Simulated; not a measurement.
# La4Sb2Zn10, BLYP: a self-consistent calculation at fixed positions

Program: an electronic-structure code (development build), plane waves with its own PAW datasets. The cell is a known structure type with other elements put in, at an estimated volume. It was generated, and needn't be a real material.

## Input

Lengths are in Å, energies in eV and positions fractional. Keys for the starting density, mixing and convergence are left out.

```yaml
crystal:
  lattice:
    - [4.613818, 0.0, 0.0]
    - [2.306909, -8.492495, 0.0]
    - [0.0, 0.0, -9.260687]
  atoms:
    - { symbol: La, position: [0.79365, 0.4127, 0.75] }
    - { symbol: La, position: [0.20635, 0.5873, 0.25] }
    - { symbol: La, position: [0.0, 0.0, 0.0] }
    - { symbol: La, position: [0.0, 0.0, 0.5] }
    - { symbol: Sb, position: [0.44323, 0.11354, 0.75] }
    - { symbol: Sb, position: [0.55677, 0.88646, 0.25] }
    - { symbol: Zn, position: [0.18519, 0.62962, 0.89132] }
    - { symbol: Zn, position: [0.81481, 0.37038, 0.39132] }
    - { symbol: Zn, position: [0.81481, 0.37038, 0.10868] }
    - { symbol: Zn, position: [0.18519, 0.62962, 0.60868] }
    - { symbol: Zn, position: [0.3441, 0.3118, 0.98482] }
    - { symbol: Zn, position: [0.6559, 0.6882, 0.48482] }
    - { symbol: Zn, position: [0.6559, 0.6882, 0.01518] }
    - { symbol: Zn, position: [0.3441, 0.3118, 0.51518] }
    - { symbol: Zn, position: [0.60207, 0.79586, 0.75] }
    - { symbol: Zn, position: [0.39793, 0.20414, 0.25] }
kpoints:
  mp_grid: { grid: [4, 2, 2], shift: [0.0, 0.5, 0.5] }
magnetization:
  spin_polarized: false
scf:
  occupations: { method: fermi_dirac }
  lower_state_search: "off"
hamiltonian:
  pseudopotentials: { kind: paw }
  xc: blyp
basis:
  ecutwfc: 420
```

## Result

- Free energy: -71371.3604 eV per cell, -4460.7100 eV per atom (its zero depends on the PAW datasets)
- Energy extrapolated to zero smearing: -71371.2411 eV per cell
- Valence electrons: 194
- k-points at the start of the run: 4
- Spin: not polarised

Electrons near each atom are the smooth valence density's integral over a sphere (radii in Å: La 1.40, Sb 1.40, Zn 1.40). The spheres may overlap, only waves up to 11 Å⁻¹ are summed, and the values aren't ionic charges.

| Atom | Electrons |
|---|---|
| La 1 | 8.21 |
| La 2 | 8.21 |
| La 3 | 8.16 |
| La 4 | 8.16 |
| Sb 5 | 13.29 |
| Sb 6 | 13.29 |
| Zn 7 | 11.29 |
| Zn 8 | 11.29 |
| Zn 9 | 11.29 |
| Zn 10 | 11.29 |
| Zn 11 | 11.34 |
| Zn 12 | 11.34 |
| Zn 13 | 11.34 |
| Zn 14 | 11.34 |
| Zn 15 | 11.24 |
| Zn 16 | 11.24 |

Long-wave Fourier components of the smooth valence density, as its integral over the cell times exp(-iG·r), in electrons:

| h k l | d, Å | Re | Im |
|---|---|---|---|
| 0 1 0 | 8.492 | -18.4 | 0.00 |
| 0 1 1 | 6.259 | -11.3 | 0.00 |
| 0 1 -1 | 6.259 | 11.3 | 0.00 |
| 0 0 2 | 4.630 | 4.49 | 0.00 |
| 1 0 0 | 4.452 | -27.4 | 0.00 |
| 1 1 0 | 4.452 | -27.4 | 0.00 |
| 0 2 0 | 4.246 | -25.6 | 0.00 |
| 0 1 2 | 4.065 | -19.8 | 0.00 |
| 0 1 -2 | 4.065 | -19.8 | 0.00 |
| 1 0 1 | 4.013 | 10.2 | 0.00 |
| 1 0 -1 | 4.013 | -10.2 | 0.00 |
| 1 1 1 | 4.013 | -10.2 | 0.00 |
| 1 1 -1 | 4.013 | 10.2 | 0.00 |
| 0 2 1 | 3.860 | 22.2 | 0.00 |

This state isn't known to be the ground state.
